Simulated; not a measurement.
# Os4Th2, PBE: a self-consistent calculation at fixed positions

Program: an electronic-structure code (development build), plane waves with its own PAW datasets. The cell is strained, with displaced atoms. It was generated, and needn't be a real material.

## Input

Lengths are in Å, energies in eV and positions fractional. Keys for the starting density, mixing and convergence are left out.

```yaml
crystal:
  lattice:
    - [-0.078686, 3.833796, 3.885602]
    - [3.898963, 0.011508, 3.795407]
    - [3.941377, 3.786016, -0.030906]
  atoms:
    - { symbol: Os, position: [0.5999, 0.62857, 0.621729] }
    - { symbol: Os, position: [0.122608, 0.62496, 0.621313] }
    - { symbol: Os, position: [0.63607, 0.623743, 0.153699] }
    - { symbol: Os, position: [0.609235, 0.108912, 0.643031] }
    - { symbol: Th, position: [0.003438, 0.990654, 0.022087] }
    - { symbol: Th, position: [0.244306, 0.215107, 0.28681] }
kpoints:
  mp_grid: { grid: [4, 4, 4], shift: [0.0, 0.0, 0.0] }
magnetization:
  spin_polarized: false
scf:
  occupations: { method: gaussian, width: 0.095 }
  lower_state_search: "off"
hamiltonian:
  pseudopotentials: { kind: paw }
  xc: pbe
basis:
  ecutwfc: 420
```

## Result

- Free energy: -72006.5254 eV per cell, -12001.0876 eV per atom (its zero depends on the PAW datasets)
- Energy extrapolated to zero smearing: -72006.5149 eV per cell
- Valence electrons: 88
- k-points at the start of the run: 36
- Spin: not polarised

Electrons near each atom are the smooth valence density's integral over a sphere (radii in Å: Os 1.40, Th 1.40). The spheres may overlap, only waves up to 11 Å⁻¹ are summed, and the values aren't ionic charges.

| Atom | Electrons |
|---|---|
| Os 1 | 15.02 |
| Os 2 | 14.95 |
| Os 3 | 14.99 |
| Os 4 | 14.94 |
| Th 5 | 8.71 |
| Th 6 | 8.74 |

Long-wave Fourier components of the smooth valence density, as its integral over the cell times exp(-iG·r), in electrons:

| h k l | d, Å | Re | Im |
|---|---|---|---|
| 1 0 0 | 4.553 | -11.4 | 8.51 |
| 0 0 1 | 4.478 | -13.1 | 8.66 |
| 1 1 1 | 4.434 | -12.7 | -8.54 |
| 0 1 0 | 4.415 | -7.84 | 11.9 |
| 0 1 1 | 3.958 | 2.33 | -0.60 |
| 1 1 0 | 3.854 | -1.41 | -1.37 |
| 1 0 1 | 3.804 | 4.19 | 0.04 |
| 1 0 -1 | 2.805 | 6.09 | 3.35 |
| 1 -1 0 | 2.755 | 5.93 | -0.11 |
| 1 1 2 | 2.730 | 6.69 | 0.84 |
| 2 1 1 | 2.728 | 5.86 | -4.20 |
| 1 2 1 | 2.720 | 5.84 | -3.62 |
| 0 1 -1 | 2.687 | 5.72 | -1.91 |
| 1 -1 -1 | 2.402 | 11.6 | 12.3 |

This state isn't known to be the ground state.
